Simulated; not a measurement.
# Ir3Mn, PBE: a self-consistent calculation at fixed positions

Program: an electronic-structure code (development build), plane waves with its own PAW datasets. The cell is a slab in vacuum. It was generated, and needn't be a real material.

## Input

Lengths are in Å, energies in eV and positions fractional. Keys for the starting density, mixing and convergence are left out.

```yaml
crystal:
  lattice:
    - [3.804089, 0.0, 0.0]
    - [-0.010402, -5.384649, 0.0]
    - [0.0, 0.0, 11.279958]
  atoms:
    - { symbol: Ir, position: [0.983914, 0.580815, 0.076561] }
    - { symbol: Ir, position: [0.507985, 0.816286, 0.167034] }
    - { symbol: Ir, position: [0.474973, 0.356861, 0.166762] }
    - { symbol: Mn, position: [0.031967, 0.077264, 0.042861] }
kpoints:
  mp_grid: { grid: [5, 4, 1], shift: [0.0, 0.5, 0.0] }
magnetization:
  spin_polarized: false
scf:
  occupations: { method: fermi_dirac }
  lower_state_search: "off"
hamiltonian:
  pseudopotentials: { kind: paw }
  xc: pbe
basis:
  ecutwfc: 420
```

## Result

- Free energy: -39697.5553 eV per cell, -9924.3888 eV per atom (its zero depends on the PAW datasets)
- Energy extrapolated to zero smearing: -39697.4072 eV per cell
- Valence electrons: 66
- k-points at the start of the run: 10
- Spin: not polarised

Electrons near each atom are the smooth valence density's integral over a sphere (radii in Å: Ir 1.40, Mn 1.40). The spheres may overlap, only waves up to 11 Å⁻¹ are summed, and the values aren't ionic charges.

| Atom | Electrons |
|---|---|
| Ir 1 | 16.09 |
| Ir 2 | 15.94 |
| Ir 3 | 15.96 |
| Mn 4 | 14.14 |

Long-wave Fourier components of the smooth valence density, as its integral over the cell times exp(-iG·r), in electrons:

| h k l | d, Å | Re | Im |
|---|---|---|---|
| 0 0 1 | 11.280 | 44.7 | -39.7 |
| 0 0 2 | 5.640 | 5.19 | -43.6 |
| 0 1 0 | 5.385 | -3.96 | 2.69 |
| 0 1 1 | 4.859 | 1.78 | 6.04 |
| 0 1 -1 | 4.859 | -4.24 | -3.95 |
| 0 1 2 | 3.895 | 7.50 | 3.32 |
| 0 1 -2 | 3.895 | 0.88 | -7.68 |
| 1 0 0 | 3.804 | -0.43 | -2.41 |
| 0 0 3 | 3.760 | -14.3 | -20.5 |
| 1 0 1 | 3.605 | 8.28 | 9.69 |
| 1 0 -1 | 3.605 | 10.6 | -13.2 |
| 1 0 2 | 3.154 | 23.8 | 3.27 |
| 1 0 -2 | 3.154 | 26.2 | -4.59 |
| 1 -1 0 | 3.110 | 5.63 | -0.23 |

This state isn't known to be the ground state.
